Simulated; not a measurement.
# Cu4CdYb, PBE: a self-consistent calculation at fixed positions

Program: an electronic-structure code (development build), plane waves with its own PAW datasets. The cell is strained, with displaced atoms. It was generated, and needn't be a real material.

## Input

Lengths are in Å, energies in eV and positions fractional. Keys for the starting density, mixing and convergence are left out.

```yaml
crystal:
  lattice:
    - [0.01083, 3.573663, 3.575981]
    - [3.563163, 0.025859, 3.560951]
    - [3.566469, 3.56194, 0.022553]
  atoms:
    - { symbol: Cu, position: [0.446245, 0.332078, 0.353007] }
    - { symbol: Cu, position: [0.927174, 0.296844, 0.371892] }
    - { symbol: Cu, position: [0.482704, 0.344481, 0.818315] }
    - { symbol: Cu, position: [0.41992, 0.865202, 0.339768] }
    - { symbol: Cd, position: [0.988569, 0.999384, 0.045574] }
    - { symbol: Yb, position: [0.812528, 0.777977, 0.762752] }
kpoints:
  mp_grid: { grid: [5, 5, 5], shift: [0.5, 0.0, 0.0] }
magnetization:
  spin_polarized: false
scf:
  occupations: { method: gaussian, width: 0.0231 }
  lower_state_search: "off"
hamiltonian:
  pseudopotentials: { kind: paw }
  xc: pbe
basis:
  ecutwfc: 420
```

## Result

- Free energy: -48549.6950 eV per cell, -8091.6158 eV per atom (its zero depends on the PAW datasets)
- Energy extrapolated to zero smearing: -48549.6948 eV per cell
- Valence electrons: 120
- k-points at the start of the run: 63
- Spin: not polarised

Electrons near each atom are the smooth valence density's integral over a sphere (radii in Å: Cu 1.40, Cd 1.40, Yb 1.40). The spheres may overlap, only waves up to 11 Å⁻¹ are summed, and the values aren't ionic charges.

| Atom | Electrons |
|---|---|
| Cu 1 | 18.77 |
| Cu 2 | 18.93 |
| Cu 3 | 18.84 |
| Cu 4 | 18.82 |
| Cd 5 | 18.98 |
| Yb 6 | 22.34 |

Long-wave Fourier components of the smooth valence density, as its integral over the cell times exp(-iG·r), in electrons:

| h k l | d, Å | Re | Im |
|---|---|---|---|
| 1 1 1 | 4.130 | -20.0 | 3.12 |
| 1 0 0 | 4.114 | -8.08 | 11.0 |
| 0 0 1 | 4.096 | -6.32 | -9.15 |
| 0 1 0 | 4.090 | 8.21 | -12.2 |
| 0 1 1 | 3.559 | -4.43 | 0.08 |
| 1 1 0 | 3.557 | 8.91 | 9.40 |
| 1 0 1 | 3.555 | -5.43 | 5.80 |
| 2 1 1 | 2.528 | 16.1 | -19.4 |
| 1 1 2 | 2.520 | 21.0 | -14.0 |
| 1 2 1 | 2.519 | 18.8 | -7.82 |
| 1 0 -1 | 2.513 | 28.2 | 1.76 |
| 1 -1 0 | 2.510 | 22.9 | -7.05 |
| 0 1 -1 | 2.501 | 24.4 | 14.0 |
| 2 2 1 | 2.153 | 35.4 | 24.7 |

This state isn't known to be the ground state.
